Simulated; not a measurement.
# OsN2K2Cl4, a composed functional: a self-consistent calculation at fixed positions

Program: an electronic-structure code (development build), plane waves with its own PAW datasets. The cell is a known structure type with other elements put in, at an estimated volume. It was generated, and needn't be a real material.

## Input

Lengths are in Å, energies in eV and positions fractional. Keys for the starting density, mixing and convergence are left out.

```yaml
crystal:
  lattice:
    - [-3.502642, 3.502642, 4.384566]
    - [3.502642, -3.502642, 4.384566]
    - [3.502642, 3.502642, -4.384566]
  atoms:
    - { symbol: Os, position: [0.0, 0.0, 0.0] }
    - { symbol: "N", position: [0.212, 0.212, 0.0] }
    - { symbol: "N", position: [0.788, 0.788, 0.0] }
    - { symbol: K, position: [0.75, 0.25, 0.5] }
    - { symbol: K, position: [0.25, 0.75, 0.5] }
    - { symbol: Cl, position: [0.23, 0.23, 0.46] }
    - { symbol: Cl, position: [0.23, 0.77, 0.0] }
    - { symbol: Cl, position: [0.77, 0.77, 0.54] }
    - { symbol: Cl, position: [0.77, 0.23, 0.0] }
kpoints:
  mp_grid: { grid: [2, 2, 2], shift: [0, 0, 0] }
magnetization:
  spin_polarized: false
scf:
  occupations: { method: gaussian, width: 0.1087 }
hamiltonian:
  pseudopotentials: { kind: paw }
  xc: { preset: r2scan0, exx: 0.06 }
basis:
  ecutwfc: 500
```

## Result

The hybrid ran on the mesh above. Its free energy and density were then corrected to a 4×4×4 mesh, by adding the change that an r2SCAN run showed between the two meshes.

- Free energy: -19587.8792 eV per cell, -2176.4310 eV per atom (its zero depends on the PAW datasets)
- Valence electrons: 72
- k-points at the start of the run: 4
- Spin: not polarised

Electrons near each atom are the smooth valence density's integral over a sphere (radii in Å: Os 1.40, N 1.02, K 1.40, Cl 1.28). The spheres may overlap, only waves up to 11 Å⁻¹ are summed, and the values aren't ionic charges.

| Atom | Electrons |
|---|---|
| Os 1 | 15.64 |
| N 2 | 4.60 |
| N 3 | 4.60 |
| K 4 | 7.80 |
| K 5 | 7.80 |
| Cl 6 | 6.32 |
| Cl 7 | 6.32 |
| Cl 8 | 6.32 |
| Cl 9 | 6.32 |

Long-wave Fourier components of the smooth valence density, as its integral over the cell times exp(-iG·r), in electrons:

| h k l | d, Å | Re | Im |
|---|---|---|---|
| 1 0 -1 | 5.473 | 18.0 | 0.00 |
| 0 1 0 | 5.473 | 18.0 | 0.00 |
| 0 1 -1 | 5.473 | 18.0 | 0.00 |
| 1 0 0 | 5.473 | 18.0 | 0.00 |
| 0 0 1 | 4.954 | 7.81 | 0.00 |
| 1 -1 0 | 4.954 | 7.81 | 0.00 |
| 1 1 -1 | 4.385 | 11.7 | 0.00 |
| 1 -1 -1 | 3.503 | 12.6 | 0.00 |
| 1 -1 1 | 3.503 | 12.6 | 0.00 |
| 0 2 -1 | 3.283 | 14.4 | 0.00 |
| 1 1 0 | 3.283 | 14.4 | 0.00 |
| 1 1 -2 | 3.283 | 14.4 | 0.00 |
| 2 0 -1 | 3.283 | 14.4 | 0.00 |
| 0 1 1 | 2.950 | 8.59 | 0.00 |

This state isn't known to be the ground state.
